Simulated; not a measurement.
# AuCrS2W2Si4, r2SCAN: a self-consistent calculation at fixed positions

Program: an electronic-structure code (development build), plane waves with its own PAW datasets. The cell is a stack of two films. It was generated, and needn't be a real material.

## Input

Lengths are in Å, energies in eV and positions fractional. Keys for the starting density, mixing and convergence are left out.

```yaml
crystal:
  lattice:
    - [7.429337, -0.015825, -0.014892]
    - [0.356498, 4.097602, 0.023775]
    - [-0.012678, 0.038243, 6.401543]
  atoms:
    - { symbol: Au, position: [0.652083, 0.818221, 0.194323] }
    - { symbol: Cr, position: [0.146838, 0.337748, 0.209897] }
    - { symbol: S, position: [0.939454, 0.792227, 0.125987] }
    - { symbol: S, position: [0.342176, 0.810994, 0.289175] }
    - { symbol: W, position: [0.620582, 0.098629, 0.615457] }
    - { symbol: W, position: [0.979429, 0.190834, 0.836635] }
    - { symbol: Si, position: [0.279827, 0.360657, 0.60228] }
    - { symbol: Si, position: [0.703493, 0.555727, 0.843853] }
    - { symbol: Si, position: [0.916403, 0.753041, 0.651335] }
    - { symbol: Si, position: [0.370314, 0.889956, 0.817959] }
kpoints:
  mp_grid: { grid: [3, 5, 3], shift: [0.5, 0.0, 0.0] }
magnetization:
  spin_polarized: false
scf:
  occupations: { method: methfessel_paxton, width: 0.0246 }
  lower_state_search: "off"
hamiltonian:
  pseudopotentials: { kind: paw }
  xc: r2scan
basis:
  ecutwfc: 500
```

## Result

- Free energy: -41700.2921 eV per cell, -4170.0292 eV per atom (its zero depends on the PAW datasets)
- Energy extrapolated to zero smearing: -41700.2920 eV per cell
- Valence electrons: 89
- k-points at the start of the run: 23
- Spin: not polarised

Electrons near each atom are the smooth valence density's integral over a sphere (radii in Å: Au 1.40, Cr 1.40, S 1.32, W 1.40, Si 1.40). The spheres may overlap, only waves up to 11 Å⁻¹ are summed, and the values aren't ionic charges.

| Atom | Electrons |
|---|---|
| Au 1 | 18.11 |
| Cr 2 | 13.07 |
| S 3 | 5.63 |
| S 4 | 5.31 |
| W 5 | 12.39 |
| W 6 | 12.59 |
| Si 7 | 3.22 |
| Si 8 | 3.82 |
| Si 9 | 3.87 |
| Si 10 | 3.21 |

Long-wave Fourier components of the smooth valence density, as its integral over the cell times exp(-iG·r), in electrons:

| h k l | d, Å | Re | Im |
|---|---|---|---|
| 1 0 0 | 7.403 | 2.11 | 10.8 |
| 0 0 1 | 6.401 | 7.24 | -8.63 |
| 1 0 -1 | 4.854 | 17.0 | -3.30 |
| 1 0 1 | 4.830 | 5.85 | 5.33 |
| 0 1 0 | 4.098 | 12.5 | -1.25 |
| 1 1 0 | 3.721 | -21.9 | -2.60 |
| 2 0 0 | 3.701 | 0.58 | -21.2 |
| 0 1 1 | 3.470 | 13.7 | 8.49 |
| 1 -1 0 | 3.463 | 4.30 | 26.3 |
| 0 1 -1 | 3.433 | -18.4 | -1.41 |
| 1 1 1 | 3.229 | -5.05 | 10.2 |
| 2 0 -1 | 3.211 | 17.6 | -11.5 |
| 1 1 -1 | 3.205 | -1.26 | -30.8 |
| 0 0 2 | 3.201 | -25.2 | -15.4 |

This state isn't known to be the ground state.
